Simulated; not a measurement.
# C3O2H4, r2SCAN50: a self-consistent calculation at fixed positions

Program: an electronic-structure code (development build), plane waves with its own PAW datasets. The system is an isolated atom, molecule or cluster in a periodic box.

## Input

Lengths are in Å, energies in eV and positions fractional. Keys for the starting density, mixing and convergence are left out.

```yaml
crystal:
  lattice:
    - [11.527745, 0.0, 0.0]
    - [0.0, 10.784321, 0.0]
    - [0.0, 0.0, 12.115207]
  atoms:
    - { symbol: C, position: [0.43881105, 0.48558856, 0.432817498] }
    - { symbol: O, position: [0.521564735, 0.558189232, 0.496579137] }
    - { symbol: C, position: [0.498565083, 0.537835778, 0.608662395], spin: 1.0 }
    - { symbol: C, position: [0.545041664, 0.41672219, 0.642909393], spin: 1.0 }
    - { symbol: O, position: [0.651108563, 0.393127591, 0.63948319] }
    - { symbol: H, position: [0.451709258, 0.391447485, 0.451878453] }
    - { symbol: H, position: [0.451821968, 0.499699729, 0.351140445] }
    - { symbol: H, position: [0.348891437, 0.512930401, 0.454653761] }
    - { symbol: H, position: [0.537255003, 0.608552515, 0.648859555] }
kpoints:
  mp_grid: { grid: [1, 1, 1], shift: [0, 0, 0] }
magnetization:
  spin_polarized: true
scf:
  occupations: { method: fermi_dirac }
hamiltonian:
  pseudopotentials: { kind: paw }
  xc: r2scan50
basis:
  ecutwfc: 500
```

## Result

- Free energy: -1947.3826 eV per cell, -216.3758 eV per atom (its zero depends on the PAW datasets)
- Valence electrons: 28
- k-points at the start of the run: 1
- Spin: collinear
- Total spin moment of the cell: about 2.0 μB

Electrons near each atom are the smooth valence density's integral over a sphere (radii in Å: C 1.06, O 0.95, H 0.66). The spheres may overlap, only waves up to 11 Å⁻¹ are summed, and the values aren't ionic charges. The spin moments are the program's own, from other spheres that don't overlap.

| Atom | Electrons | Spin moment, μB |
|---|---|---|
| C 1 | 4.80 | 0.00 |
| O 2 | 5.97 | 0.09 |
| C 3 | 4.62 | 0.18 |
| C 4 | 4.61 | 0.18 |
| O 5 | 5.85 | 0.20 |
| H 6 | 0.94 | 0.00 |
| H 7 | 0.99 | 0.00 |
| H 8 | 0.87 | 0.00 |
| H 9 | 0.99 | 0.00 |

Long-wave Fourier components of the smooth valence density, as its integral over the cell times exp(-iG·r), in electrons:

| h k l | d, Å | Re | Im |
|---|---|---|---|
| 0 0 1 | 12.115 | -21.6 | 7.75 |
| 1 0 0 | 11.528 | -23.6 | 4.21 |
| 0 1 0 | 10.784 | -24.2 | -2.88 |
| 1 0 1 | 8.351 | 12.9 | -7.92 |
| 1 0 -1 | 8.351 | 24.1 | 3.49 |
| 0 1 1 | 8.055 | 22.0 | -4.81 |
| 0 1 -1 | 8.055 | 15.9 | 7.06 |
| 1 1 0 | 7.875 | 23.5 | -1.71 |
| 1 -1 0 | 7.875 | 17.8 | -4.06 |
| 1 1 1 | 6.603 | -15.2 | 8.39 |
| 1 1 -1 | 6.603 | -20.7 | -5.71 |
| 1 -1 1 | 6.603 | -8.45 | 3.28 |
| 1 -1 -1 | 6.603 | -21.0 | -0.29 |
| 0 0 2 | 6.058 | 7.81 | -8.36 |

This state isn't known to be the ground state.
